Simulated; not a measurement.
# RhRb2Cl6, LDA: a self-consistent calculation at fixed positions

Program: an electronic-structure code (development build), plane waves with its own PAW datasets. The cell is a known structure type with other elements put in, then strained and with its atoms displaced. It was generated, and needn't be a real material.

## Input

Lengths are in Å, energies in eV and positions fractional. Keys for the starting density, mixing and convergence are left out.

```yaml
crystal:
  lattice:
    - [0.030431, 4.884202, 4.933628]
    - [5.066504, -0.060486, 5.024545]
    - [5.01389, 4.922505, -0.007872]
  atoms:
    - { symbol: Rh, position: [0.993333, 0.971721, 0.047] }
    - { symbol: Rb, position: [0.242705, 0.239909, 0.265228] }
    - { symbol: Rb, position: [0.756165, 0.736281, 0.744217] }
    - { symbol: Cl, position: [0.747359, 0.25314, 0.218321] }
    - { symbol: Cl, position: [0.21752, 0.739328, 0.237113] }
    - { symbol: Cl, position: [0.255038, 0.746581, 0.754238] }
    - { symbol: Cl, position: [0.757446, 0.23195, 0.77715] }
    - { symbol: Cl, position: [0.234241, 0.210208, 0.791336] }
    - { symbol: Cl, position: [0.793696, 0.733343, 0.25916] }
kpoints:
  mp_grid: { grid: [3, 3, 3], shift: [0.5, 0.5, 0.5] }
magnetization:
  spin_polarized: false
scf:
  occupations: { method: fermi_dirac }
  lower_state_search: "off"
hamiltonian:
  pseudopotentials: { kind: paw }
  xc: lda
basis:
  ecutwfc: 420
```

## Result

- Free energy: -18894.4452 eV per cell, -2099.3828 eV per atom (its zero depends on the PAW datasets)
- Energy extrapolated to zero smearing: -18894.3232 eV per cell
- Valence electrons: 77
- k-points at the start of the run: 14
- Spin: not polarised

Electrons near each atom are the smooth valence density's integral over a sphere (radii in Å: Rh 1.40, Rb 1.40, Cl 1.28). The spheres may overlap, only waves up to 11 Å⁻¹ are summed, and the values aren't ionic charges.

| Atom | Electrons |
|---|---|
| Rh 1 | 16.57 |
| Rb 2 | 7.43 |
| Rb 3 | 7.43 |
| Cl 4 | 6.16 |
| Cl 5 | 6.39 |
| Cl 6 | 6.08 |
| Cl 7 | 6.12 |
| Cl 8 | 6.15 |
| Cl 9 | 6.26 |

Long-wave Fourier components of the smooth valence density, as its integral over the cell times exp(-iG·r), in electrons:

| h k l | d, Å | Re | Im |
|---|---|---|---|
| 0 1 0 | 5.829 | 15.2 | 2.67 |
| 0 0 1 | 5.748 | 17.0 | -4.16 |
| 1 1 1 | 5.734 | 20.8 | -0.67 |
| 1 0 0 | 5.689 | 18.5 | 0.53 |
| 0 1 1 | 5.024 | 11.9 | -2.51 |
| 1 1 0 | 4.982 | 11.8 | 2.84 |
| 1 0 1 | 4.933 | 11.3 | -5.33 |
| 1 2 1 | 3.567 | 13.1 | 2.62 |
| 0 1 -1 | 3.541 | 12.5 | 1.86 |
| 1 -1 0 | 3.527 | 12.8 | -4.34 |
| 1 1 2 | 3.513 | 13.0 | -8.00 |
| 1 0 -1 | 3.509 | 12.8 | 5.50 |
| 2 1 1 | 3.471 | 14.2 | 0.35 |
| 0 2 1 | 3.045 | 10.7 | 0.73 |

This state isn't known to be the ground state.
